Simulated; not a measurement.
# O7Be4Te, a composed functional: a self-consistent calculation at fixed positions

Program: an electronic-structure code (development build), plane waves with its own PAW datasets. The cell is strained, with displaced atoms. It was generated, and needn't be a real material.

## Input

Lengths are in Å, energies in eV and positions fractional. Keys for the starting density, mixing and convergence are left out.

```yaml
crystal:
  lattice:
    - [-0.01074, 3.814332, 3.855305]
    - [3.772531, 0.010004, 3.834561]
    - [3.783389, 3.804446, -0.000854]
  atoms:
    - { symbol: O, position: [0.762405, 0.742573, 0.743263] }
    - { symbol: O, position: [0.756467, 0.254629, 0.248888] }
    - { symbol: O, position: [0.750332, 0.256002, 0.746704] }
    - { symbol: O, position: [0.250063, 0.75269, 0.741953] }
    - { symbol: O, position: [0.252863, 0.757714, 0.245801] }
    - { symbol: O, position: [0.743352, 0.749137, 0.251134] }
    - { symbol: O, position: [0.254162, 0.260909, 0.753339] }
    - { symbol: Be, position: [0.623808, 0.62462, 0.633251] }
    - { symbol: Be, position: [0.117059, 0.630515, 0.621035] }
    - { symbol: Be, position: [0.625815, 0.625327, 0.117498] }
    - { symbol: Be, position: [0.623238, 0.12123, 0.618526] }
    - { symbol: Te, position: [0.004399, 0.004795, 0.99109] }
kpoints:
  mp_grid: { grid: [4, 4, 4], shift: [0.5, 0.5, 0.5] }
magnetization:
  spin_polarized: false
scf:
  occupations: { method: fermi_dirac }
  lower_state_search: "off"
hamiltonian:
  pseudopotentials: { kind: paw }
  xc: { exchange: slater, correlation: pbe }
basis:
  ecutwfc: 420
```

## Result

- Free energy: -10949.3785 eV per cell, -912.4482 eV per atom (its zero depends on the PAW datasets)
- Energy extrapolated to zero smearing: -10949.3785 eV per cell
- Valence electrons: 66
- k-points at the start of the run: 32
- Spin: not polarised

Electrons near each atom are the smooth valence density's integral over a sphere (radii in Å: O 0.95, Be 1.31, Te 1.40). The spheres may overlap, only waves up to 11 Å⁻¹ are summed, and the values aren't ionic charges.

| Atom | Electrons |
|---|---|
| O 1 | 5.89 |
| O 2 | 5.82 |
| O 3 | 5.81 |
| O 4 | 5.81 |
| O 5 | 5.80 |
| O 6 | 5.76 |
| O 7 | 5.80 |
| Be 8 | 4.45 |
| Be 9 | 4.67 |
| Be 10 | 4.41 |
| Be 11 | 4.20 |
| Te 12 | 15.35 |

Long-wave Fourier components of the smooth valence density, as the integral over the cell of the density times exp(-iG·r), in electrons:

| h k l | d, Å | Re | Im |
|---|---|---|---|
| 1 0 0 | 4.416 | 10.5 | 6.36 |
| 0 0 1 | 4.401 | 9.97 | 7.28 |
| 1 1 1 | 4.400 | 9.05 | -6.75 |
| 0 1 0 | 4.384 | 9.67 | 6.34 |
| 1 1 0 | 3.845 | 15.7 | -1.21 |
| 1 0 1 | 3.804 | 15.6 | 0.38 |
| 0 1 1 | 3.783 | 15.5 | -0.90 |
| 2 1 1 | 2.712 | 4.16 | -0.20 |
| 1 0 -1 | 2.704 | 4.07 | -1.24 |
| 0 1 -1 | 2.697 | 4.12 | -0.40 |
| 1 2 1 | 2.689 | 4.17 | 0.27 |
| 1 1 2 | 2.683 | 4.05 | 0.28 |
| 1 -1 0 | 2.683 | 4.05 | -0.51 |
| 2 1 0 | 2.320 | 8.09 | -3.98 |

This state isn't known to be the ground state.
